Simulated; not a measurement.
# Bi2O4BrSm, a composed functional: a self-consistent calculation at fixed positions

Program: an electronic-structure code (development build), plane waves with its own PAW datasets. The cell is a known structure type with other elements put in, then strained and with its atoms displaced. It was generated, and needn't be a real material.

## Input

Lengths are in Å, energies in eV and positions fractional. Keys for the starting density, mixing and convergence are left out.

```yaml
crystal:
  lattice:
    - [4.044814, -0.003159, 0.002887]
    - [-0.003159, 3.896464, -0.02857]
    - [0.007034, -0.069613, 9.422076]
  atoms:
    - { symbol: Bi, position: [0.494616, 0.436503, 0.717574] }
    - { symbol: Bi, position: [0.503158, 0.526532, 0.269049] }
    - { symbol: O, position: [0.553729, 0.005046, 0.874849] }
    - { symbol: O, position: [0.994881, 0.506194, 0.820824] }
    - { symbol: O, position: [0.46645, 0.048363, 0.153921] }
    - { symbol: O, position: [0.985425, 0.548602, 0.134529] }
    - { symbol: Br, position: [0.977326, 0.031735, 0.476143] }
    - { symbol: Sm, position: [0.972099, 0.96005, 0.987168] }
kpoints:
  mp_grid: { grid: [5, 5, 2], shift: [0.0, 0.5, 0.5] }
magnetization:
  spin_polarized: false
scf:
  occupations: { method: fermi_dirac }
  lower_state_search: "off"
hamiltonian:
  pseudopotentials: { kind: paw }
  xc:
    exchange: { pbe: { weight: 1.0, kappa: 0.56, mu: 0.2049 } }
    correlation: { pbe: { weight: 1.0, beta: 0.0369 } }
basis:
  ecutwfc: 420
```

## Result

- Free energy: -38059.9742 eV per cell, -4757.4968 eV per atom (its zero depends on the PAW datasets)
- Energy extrapolated to zero smearing: -38059.6077 eV per cell
- Valence electrons: 77
- k-points at the start of the run: 25
- Spin: not polarised

Electrons near each atom are the smooth valence density's integral over a sphere (radii in Å: Bi 1.40, O 0.95, Br 1.40, Sm 1.40). The spheres may overlap, only waves up to 11 Å⁻¹ are summed, and the values aren't ionic charges.

| Atom | Electrons |
|---|---|
| Bi 1 | 12.62 |
| Bi 2 | 12.66 |
| O 3 | 5.69 |
| O 4 | 5.64 |
| O 5 | 5.63 |
| O 6 | 5.64 |
| Br 7 | 6.04 |
| Sm 8 | 13.94 |

Long-wave Fourier components of the smooth valence density, as its integral over the cell times exp(-iG·r), in electrons:

| h k l | d, Å | Re | Im |
|---|---|---|---|
| 0 0 1 | 9.421 | 17.8 | 0.23 |
| 0 0 2 | 4.711 | -10.3 | 0.78 |
| 1 0 0 | 4.045 | -4.51 | 3.67 |
| 0 1 0 | 3.896 | -4.14 | -0.30 |
| 1 0 1 | 3.719 | 7.33 | 4.15 |
| 1 0 -1 | 3.715 | 10.2 | 0.33 |
| 0 1 -1 | 3.619 | 5.38 | 4.33 |
| 0 1 1 | 3.582 | 14.4 | 3.45 |
| 0 0 3 | 3.140 | -2.57 | 0.21 |
| 1 0 2 | 3.071 | 22.1 | 4.63 |
| 1 0 -2 | 3.067 | 27.3 | -0.18 |
| 0 1 -2 | 3.024 | 28.8 | -1.21 |
| 0 1 2 | 2.981 | 25.1 | 7.65 |
| 1 -1 0 | 2.808 | 8.28 | -4.12 |

This state isn't known to be the ground state.
